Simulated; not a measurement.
# Br8BaAs4, r2SCAN: a self-consistent calculation at fixed positions

Program: an electronic-structure code (development build), plane waves with its own PAW datasets. The cell is a known structure type with other elements put in, then strained and with its atoms displaced. It was generated, and needn't be a real material.

## Input

Lengths are in Å, energies in eV and positions fractional. Keys for the starting density, mixing and convergence are left out.

```yaml
crystal:
  lattice:
    - [0.00083, -0.000289, 4.669021]
    - [6.132146, -6.152428, 2.335984]
    - [6.140525, 6.161638, -2.333798]
  atoms:
    - { symbol: Br, position: [0.421532, 0.629645, 0.374272] }
    - { symbol: Br, position: [0.056282, 0.602678, 0.601613] }
    - { symbol: Br, position: [0.603651, 0.296668, 0.611669] }
    - { symbol: Br, position: [0.950075, 0.344159, 0.33456] }
    - { symbol: Br, position: [0.711855, 0.475009, 0.851527] }
    - { symbol: Br, position: [0.224443, 0.126745, 0.57815] }
    - { symbol: Br, position: [0.310149, 0.45424, 0.138395] }
    - { symbol: Br, position: [0.755487, 0.895286, 0.467796] }
    - { symbol: Ba, position: [0.956841, 0.994609, 0.969205] }
    - { symbol: As, position: [0.366408, 0.797927, 0.675536] }
    - { symbol: As, position: [0.2346, 0.29106, 0.811575] }
    - { symbol: As, position: [0.598538, 0.217162, 0.319664] }
    - { symbol: As, position: [0.784026, 0.675719, 0.203181] }
kpoints:
  mp_grid: { grid: [4, 2, 2], shift: [0.0, 0.5, 0.5] }
magnetization:
  spin_polarized: false
scf:
  occupations: { method: fermi_dirac }
  lower_state_search: "off"
hamiltonian:
  pseudopotentials: { kind: paw }
  xc: r2scan
basis:
  ecutwfc: 500
```

## Result

- Free energy: -47759.3174 eV per cell, -3673.7936 eV per atom (its zero depends on the PAW datasets)
- Energy extrapolated to zero smearing: -47759.1769 eV per cell
- Valence electrons: 126
- k-points at the start of the run: 8
- Spin: not polarised

Electrons near each atom are the smooth valence density's integral over a sphere (radii in Å: Br 1.40, Ba 1.40, As 1.40). The spheres may overlap, only waves up to 11 Å⁻¹ are summed, and the values aren't ionic charges.

| Atom | Electrons |
|---|---|
| Br 1 | 6.10 |
| Br 2 | 6.11 |
| Br 3 | 6.20 |
| Br 4 | 6.31 |
| Br 5 | 6.07 |
| Br 6 | 6.23 |
| Br 7 | 6.15 |
| Br 8 | 6.05 |
| Ba 9 | 7.26 |
| As 10 | 13.64 |
| As 11 | 13.77 |
| As 12 | 13.98 |
| As 13 | 13.58 |

Long-wave Fourier components of the smooth valence density, as its integral over the cell times exp(-iG·r), in electrons:

| h k l | d, Å | Re | Im |
|---|---|---|---|
| 0 0 1 | 8.699 | -16.1 | 0.97 |
| 0 1 0 | 8.686 | -12.1 | -7.31 |
| 0 1 -1 | 6.157 | -7.12 | -9.34 |
| 0 1 1 | 6.136 | -1.96 | 5.33 |
| 1 1 -1 | 4.366 | -19.4 | -2.11 |
| 1 0 0 | 4.365 | -9.83 | -0.04 |
| 1 1 0 | 4.364 | -6.37 | 2.29 |
| 1 0 -1 | 4.363 | -20.2 | -0.73 |
| 0 0 2 | 4.349 | -23.8 | 0.92 |
| 0 2 0 | 4.343 | -28.3 | 0.26 |
| 0 1 -2 | 3.894 | -11.5 | 2.74 |
| 0 2 -1 | 3.891 | 33.3 | 3.55 |
| 0 1 2 | 3.884 | 39.1 | 3.22 |
| 0 2 1 | 3.881 | -5.42 | 2.69 |

This state isn't known to be the ground state.
